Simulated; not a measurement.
# Cr2Ag2Se2, PBE0: a self-consistent calculation at fixed positions

Program: an electronic-structure code (development build), plane waves with its own PAW datasets. The cell is a known structure type with other elements put in, at an estimated volume. It was generated, and needn't be a real material.

## Input

Lengths are in Å, energies in eV and positions fractional. Keys for the starting density, mixing and convergence are left out.

```yaml
crystal:
  lattice:
    - [4.121943, 0.0, 0.0]
    - [0.0, 4.086798, 0.0]
    - [0.0, 0.0, 6.336044]
  atoms:
    - { symbol: Cr, position: [0.25, 0.75, 0.105], spin: 3.0 }
    - { symbol: Cr, position: [0.75, 0.25, 0.895], spin: 3.0 }
    - { symbol: Ag, position: [0.25, 0.25, 0.449] }
    - { symbol: Ag, position: [0.75, 0.75, 0.551] }
    - { symbol: Se, position: [0.25, 0.25, 0.873] }
    - { symbol: Se, position: [0.75, 0.75, 0.127] }
kpoints:
  mp_grid: { grid: [5, 5, 3], shift: [0, 0, 0] }
magnetization:
  spin_polarized: true
scf:
  occupations: { method: fermi_dirac }
hamiltonian:
  pseudopotentials: { kind: paw }
  xc: pbe0
basis:
  ecutwfc: 420
```

## Result

- Free energy: -32877.5992 eV per cell, -5479.5999 eV per atom (its zero depends on the PAW datasets)
- Energy extrapolated to zero smearing: -32877.5899 eV per cell
- Valence electrons: 98
- k-points at the start of the run: 18
- Spin: collinear
- Total spin moment of the cell: about 6.5 μB

Electrons near each atom are the smooth valence density's integral over a sphere (radii in Å: Cr 1.40, Ag 1.40, Se 1.40). The spheres may overlap, only waves up to 11 Å⁻¹ are summed, and the values aren't ionic charges. The spin moments are the program's own, from other spheres that don't overlap.

| Atom | Electrons | Spin moment, μB |
|---|---|---|
| Cr 1 | 14.16 | 2.78 |
| Cr 2 | 14.16 | 2.78 |
| Ag 3 | 18.01 | -0.03 |
| Ag 4 | 18.01 | -0.03 |
| Se 5 | 15.83 | -0.10 |
| Se 6 | 15.83 | -0.10 |

Long-wave Fourier components of the smooth valence density, as its integral over the cell times exp(-iG·r), in electrons:

| h k l | d, Å | Re | Im |
|---|---|---|---|
| 0 0 1 | 6.336 | 7.47 | 0.00 |
| 1 0 1 | 3.455 | -4.40 | 0.00 |
| 1 0 -1 | 3.455 | 4.40 | 0.00 |
| 0 1 1 | 3.434 | 20.7 | 0.00 |
| 0 1 -1 | 3.434 | -20.7 | 0.00 |
| 0 0 2 | 3.168 | 25.4 | 0.00 |
| 1 1 0 | 2.902 | -27.5 | 0.00 |
| 1 -1 0 | 2.902 | 27.5 | 0.00 |
| 1 1 1 | 2.639 | 21.3 | 0.00 |
| 1 1 -1 | 2.639 | 21.3 | 0.00 |
| 1 -1 1 | 2.639 | -21.3 | 0.00 |
| 1 -1 -1 | 2.639 | -21.3 | 0.00 |
| 1 0 2 | 2.512 | 16.2 | 0.00 |
| 1 0 -2 | 2.512 | -16.2 | 0.00 |

This state isn't known to be the ground state.
